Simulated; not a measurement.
# FeF6Rb2Na, a composed functional: a self-consistent calculation at fixed positions

Program: an electronic-structure code (development build), plane waves with its own PAW datasets. The cell is disordered. It was generated, and needn't be a real material.

## Input

Lengths are in Å, energies in eV and positions fractional. Keys for the starting density, mixing and convergence are left out.

```yaml
crystal:
  lattice:
    - [5.582461, -0.661325, 0.097642]
    - [-0.391151, 6.030906, -0.247756]
    - [0.049207, 0.477123, 4.721402]
  atoms:
    - { symbol: Fe, position: [0.779173, 0.480183, 0.814121] }
    - { symbol: F, position: [0.751631, 0.556194, 0.382662] }
    - { symbol: F, position: [0.104172, 0.917823, 0.210578] }
    - { symbol: F, position: [0.40807, 0.111204, 0.090094] }
    - { symbol: F, position: [0.588858, 0.299858, 0.4082] }
    - { symbol: F, position: [0.49601, 0.213146, 0.775457] }
    - { symbol: F, position: [0.93834, 0.685617, 0.119157] }
    - { symbol: Rb, position: [0.288167, 0.791917, 0.74896] }
    - { symbol: Rb, position: [0.118318, 0.342833, 0.301678] }
    - { symbol: Na, position: [0.689976, 0.912464, 0.237402] }
kpoints:
  mp_grid: { grid: [3, 3, 4], shift: [0.0, 0.5, 0.5] }
magnetization:
  spin_polarized: false
scf:
  occupations: { method: methfessel_paxton, width: 0.0383 }
  lower_state_search: "off"
hamiltonian:
  pseudopotentials: { kind: paw }
  xc: { exchange: { b88: 0.48, rpbe: 0.52 }, correlation: pbe }
basis:
  ecutwfc: 420
```

## Result

- Free energy: -17375.2866 eV per cell, -1737.5287 eV per atom (its zero depends on the PAW datasets)
- Energy extrapolated to zero smearing: -17375.2872 eV per cell
- Valence electrons: 85
- k-points at the start of the run: 18
- Spin: not polarised

Electrons near each atom are the smooth valence density's integral over a sphere (radii in Å: Fe 1.40, F 0.96, Rb 1.40, Na 1.40). The spheres may overlap, only waves up to 11 Å⁻¹ are summed, and the values aren't ionic charges.

| Atom | Electrons |
|---|---|
| Fe 1 | 15.36 |
| F 2 | 6.75 |
| F 3 | 6.75 |
| F 4 | 6.70 |
| F 5 | 6.70 |
| F 6 | 6.68 |
| F 7 | 6.79 |
| Rb 8 | 7.54 |
| Rb 9 | 7.55 |
| Na 10 | 8.35 |

Long-wave Fourier components of the smooth valence density, as its integral over the cell times exp(-iG·r), in electrons:

| h k l | d, Å | Re | Im |
|---|---|---|---|
| 0 1 0 | 5.936 | -8.05 | -2.10 |
| 1 0 0 | 5.526 | -3.07 | 14.8 |
| 0 0 1 | 4.736 | 6.50 | -10.2 |
| 1 -1 0 | 4.475 | -8.07 | -36.0 |
| 0 1 1 | 3.821 | 10.1 | -8.67 |
| 1 1 0 | 3.719 | -10.4 | -4.09 |
| 1 0 1 | 3.645 | 2.71 | -11.4 |
| 0 1 -1 | 3.594 | 1.28 | 18.3 |
| 1 0 -1 | 3.549 | 4.72 | 6.16 |
| 1 -1 -1 | 3.295 | -11.5 | 5.13 |
| 1 -1 1 | 3.212 | 5.60 | -20.2 |
| 1 1 1 | 3.010 | 3.50 | 11.0 |
| 0 2 0 | 2.968 | 3.77 | 7.20 |
| 1 1 -1 | 2.846 | -18.5 | -8.63 |

This state isn't known to be the ground state.
